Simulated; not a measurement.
# BaHo2NiF5, PBE +U: a self-consistent calculation at fixed positions

Program: an electronic-structure code (development build), plane waves with its own PAW datasets. The cell is a known structure type with other elements put in, at an estimated volume. It was generated, and needn't be a real material.

## Input

Lengths are in Å, energies in eV and positions fractional. Keys for the starting density, mixing and convergence are left out.

```yaml
crystal:
  lattice:
    - [0.0, 6.00934722, 0.0]
    - [3.92869058, 0.0, 0.0]
    - [1.96434529, 3.00467311, -5.92006633]
  atoms:
    - { symbol: Ba, position: [0.0, 0.0, 0.0] }
    - { symbol: Ho, position: [0.7032, 0.2032, 0.5936], spin: 4.0 }
    - { symbol: Ho, position: [0.2968, 0.7968, 0.4064], spin: 4.0 }
    - { symbol: Ni, position: [0.5, 0.5, 0.0], spin: 2.0 }
    - { symbol: F, position: [0.112, 0.352, 0.296] }
    - { symbol: F, position: [0.592, 0.352, 0.296] }
    - { symbol: F, position: [0.888, 0.648, 0.704] }
    - { symbol: F, position: [0.408, 0.648, 0.704] }
    - { symbol: F, position: [0.5, 0.0, 0.0] }
kpoints:
  mp_grid: { grid: [4, 5, 3], shift: [0.5, 0.5, 0.0] }
magnetization:
  spin_polarized: true
scf:
  occupations: { method: fermi_dirac }
  lower_state_search: full
hamiltonian:
  pseudopotentials: { kind: paw }
  xc: pbe
  hubbard:
    projectors: all-electron-ortho-atomic
    sites:
      - { species: Ho, l: f, u: 8.19, j: 0.83 }
      - { species: Ni, l: d, u: 4.34, j: 0.66 }
basis:
  ecutwfc: 420
```

## Result

- Free energy: -38477.3840 eV per cell, -4275.2649 eV per atom (its zero depends on the PAW datasets)
- Energy extrapolated to zero smearing: -38477.3420 eV per cell
- Valence electrons: 105
- k-points at the start of the run: 30 (the crystal's symmetry wasn't imposed)
- Spin: collinear
- Total spin moment of the cell: about 5.8 μB

Electrons near each atom are the smooth valence density's integral over a sphere (radii in Å: Ba 1.40, Ho 1.40, Ni 1.38, F 0.96). The spheres may overlap, only waves up to 11 Å⁻¹ are summed, and the values aren't ionic charges. The spin moments are the program's own, from other spheres that don't overlap.

| Atom | Electrons | Spin moment, μB |
|---|---|---|
| Ba 1 | 7.41 | 0.12 |
| Ho 2 | 19.10 | 2.98 |
| Ho 3 | 19.10 | 2.98 |
| Ni 4 | 17.66 | -0.87 |
| F 5 | 6.70 | 0.01 |
| F 6 | 6.71 | 0.01 |
| F 7 | 6.70 | 0.01 |
| F 8 | 6.71 | 0.01 |
| F 9 | 6.77 | -0.02 |

Long-wave Fourier components of the smooth valence density, as its integral over the cell times exp(-iG·r), in electrons:

| h k l | d, Å | Re | Im |
|---|---|---|---|
| 0 0 1 | 5.920 | -7.72 | 0.00 |
| 1 0 0 | 5.359 | -27.2 | 0.00 |
| 1 0 1 | 5.359 | -27.2 | 0.00 |
| 0 1 0 | 3.729 | -9.54 | 0.00 |
| 0 1 1 | 3.729 | -9.54 | 0.00 |
| 1 0 -1 | 3.299 | 7.91 | 0.00 |
| 1 0 2 | 3.299 | 7.91 | 0.00 |
| 1 1 1 | 3.288 | -15.0 | 0.00 |
| 1 -1 0 | 3.288 | -15.0 | 0.00 |
| 2 0 1 | 3.005 | 28.5 | 0.00 |
| 0 0 2 | 2.960 | 14.5 | 0.00 |
| 1 1 0 | 2.875 | 33.0 | 0.00 |
| 1 -1 -1 | 2.875 | 33.0 | 0.00 |
| 1 1 2 | 2.875 | 33.0 | 0.00 |

This state isn't known to be the ground state. An open f shell has many self-consistent states, and a run often ends in a higher one.
